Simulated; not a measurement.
# Ni2Si2Nd, PBE: a self-consistent calculation at fixed positions

Program: an electronic-structure code (development build), plane waves with its own PAW datasets. The cell is strained, with displaced atoms. It was generated, and needn't be a real material.

## Input

Lengths are in Å, energies in eV and positions fractional. Keys for the starting density, mixing and convergence are left out.

```yaml
crystal:
  lattice:
    - [0.015245, 3.908947, 0.000835]
    - [3.910513, 0.015245, -0.076876]
    - [2.054474, 1.961102, -4.667996]
  atoms:
    - { symbol: Ni, position: [0.740946, 0.246931, 0.514362], spin: 2.0 }
    - { symbol: Ni, position: [0.23789, 0.736554, 0.505621], spin: 2.0 }
    - { symbol: Si, position: [0.414216, 0.4006, 0.186483], spin: 0.0 }
    - { symbol: Si, position: [0.589064, 0.595899, 0.816994], spin: 0.0 }
    - { symbol: Nd, position: [0.006944, 0.99645, 0.004028], spin: 3.0 }
kpoints:
  mp_grid: { grid: [5, 5, 4], shift: [0.0, 0.0, 0.0] }
magnetization:
  spin_polarized: true
scf:
  occupations: { method: fermi_dirac }
hamiltonian:
  pseudopotentials: { kind: paw }
  xc: pbe
basis:
  ecutwfc: 420
```

## Result

- Free energy: -20281.0565 eV per cell, -4056.2113 eV per atom (its zero depends on the PAW datasets)
- Energy extrapolated to zero smearing: -20280.9660 eV per cell
- Valence electrons: 58
- k-points at the start of the run: 51
- Spin: collinear
- Total spin moment of the cell: about 3.1 μB

Electrons near each atom are the smooth valence density's integral over a sphere (radii in Å: Ni 1.38, Si 1.40, Nd 1.40). The spheres may overlap, only waves up to 11 Å⁻¹ are summed, and the values aren't ionic charges. The spin moments are the program's own, from other spheres that don't overlap.

| Atom | Electrons | Spin moment, μB |
|---|---|---|
| Ni 1 | 17.84 | 0.02 |
| Ni 2 | 17.83 | 0.02 |
| Si 3 | 4.41 | -0.01 |
| Si 4 | 4.45 | -0.01 |
| Nd 5 | 11.81 | 2.96 |

Long-wave Fourier components of the smooth valence density, as its integral over the cell times exp(-iG·r), in electrons:

| h k l | d, Å | Re | Im |
|---|---|---|---|
| 0 0 1 | 4.627 | -19.8 | 1.72 |
| 0 1 1 | 3.652 | 6.91 | -0.04 |
| 1 0 0 | 3.602 | 5.37 | -0.31 |
| 1 0 1 | 3.600 | 4.10 | -0.50 |
| 0 1 0 | 3.550 | 4.22 | 0.10 |
| 1 1 1 | 2.775 | -18.4 | -1.75 |
| 1 -1 0 | 2.753 | -18.5 | -0.80 |
| 0 1 2 | 2.469 | 2.71 | 0.02 |
| 1 0 -1 | 2.422 | 5.10 | -0.03 |
| 1 0 2 | 2.421 | 6.26 | -0.54 |
| 1 1 2 | 2.409 | 29.0 | -0.51 |
| 1 -1 -1 | 2.396 | 29.0 | 1.66 |
| 0 1 -1 | 2.376 | 4.64 | 0.23 |
| 1 1 0 | 2.351 | 28.3 | 2.70 |

This state isn't known to be the ground state. An open f shell has many self-consistent states, and a run often ends in a higher one.
